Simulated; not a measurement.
# Ba2Ti2O6, r2SCAN: a self-consistent calculation at fixed positions

Program: an electronic-structure code (development build), plane waves with its own PAW datasets. The cell matches entry 2100859 of the Crystallography Open Database, at 1.033 times its volume per atom.

## Input

Lengths are in Å, energies in eV and positions fractional. Keys for the starting density, mixing and convergence are left out.

```yaml
crystal:
  lattice:
    - [4.04323591, 4.04323591, 0.0]
    - [4.04323591, -4.04323591, 0.0]
    - [0.0, 0.0, 4.06163355]
  atoms:
    - { symbol: Ba, position: [0.0, 0.0, 0.0] }
    - { symbol: Ba, position: [0.5, 0.5, 0.0] }
    - { symbol: Ti, position: [0.0, 0.5, 0.49], spin: 1.0 }
    - { symbol: Ti, position: [0.5, 0.0, 0.49], spin: 1.0 }
    - { symbol: O, position: [0.0, 0.5, 0.019] }
    - { symbol: O, position: [0.5, 0.0, 0.019] }
    - { symbol: O, position: [0.25, 0.25, 0.517] }
    - { symbol: O, position: [0.75, 0.75, 0.517] }
    - { symbol: O, position: [0.25, 0.75, 0.517] }
    - { symbol: O, position: [0.75, 0.25, 0.517] }
kpoints:
  mp_grid: { grid: [3, 3, 5], shift: [0.5, 0.5, 0.5] }
magnetization:
  spin_polarized: true
scf:
  occupations: { method: fermi_dirac, width: 0.0578 }
hamiltonian:
  pseudopotentials: { kind: paw }
  xc: r2scan
total_charge: -1
basis:
  ecutwfc: 500
```

## Result

- Free energy: -20355.1830 eV per cell, -2035.5183 eV per atom (its zero depends on the PAW datasets)
- Energy extrapolated to zero smearing: -20355.1717 eV per cell
- Valence electrons: 81
- k-points at the start of the run: 9
- Spin: collinear
- Total spin moment of the cell: about 1.0 μB

Electrons near each atom are the smooth valence density's integral over a sphere (radii in Å: Ba 1.40, Ti 1.40, O 0.95). The spheres may overlap, only waves up to 11 Å⁻¹ are summed, and the values aren't ionic charges. The spin moments are the program's own, from other spheres that don't overlap.

| Atom | Electrons | Spin moment, μB |
|---|---|---|
| Ba 1 | 7.46 | 0.00 |
| Ba 2 | 7.46 | 0.00 |
| Ti 3 | 11.68 | 0.35 |
| Ti 4 | 11.68 | 0.35 |
| O 5 | 5.76 | -0.02 |
| O 6 | 5.76 | -0.02 |
| O 7 | 5.76 | -0.01 |
| O 8 | 5.76 | -0.01 |
| O 9 | 5.76 | -0.01 |
| O 10 | 5.76 | -0.01 |

Long-wave Fourier components of the smooth valence density, as its integral over the cell times exp(-iG·r), in electrons:

| h k l | d, Å | Re | Im |
|---|---|---|---|
| 0 0 1 | 4.062 | -17.3 | -0.13 |
| 1 1 0 | 4.043 | -17.3 | 0.00 |
| 1 -1 0 | 4.043 | -17.3 | 0.00 |
| 1 1 1 | 2.865 | 11.3 | 1.96 |
| 1 1 -1 | 2.865 | 11.3 | -1.96 |
| 1 -1 1 | 2.865 | 11.3 | 1.96 |
| 1 -1 -1 | 2.865 | 11.3 | -1.96 |
| 0 2 0 | 2.859 | 11.2 | 0.00 |
| 2 0 0 | 2.859 | 11.2 | 0.00 |
| 0 2 1 | 2.338 | 14.3 | -3.23 |
| 0 2 -1 | 2.338 | 14.3 | 3.23 |
| 2 0 1 | 2.338 | 14.3 | -3.23 |
| 2 0 -1 | 2.338 | 14.3 | 3.23 |
| 0 0 2 | 2.031 | 30.0 | -2.94 |

This state isn't known to be the ground state.
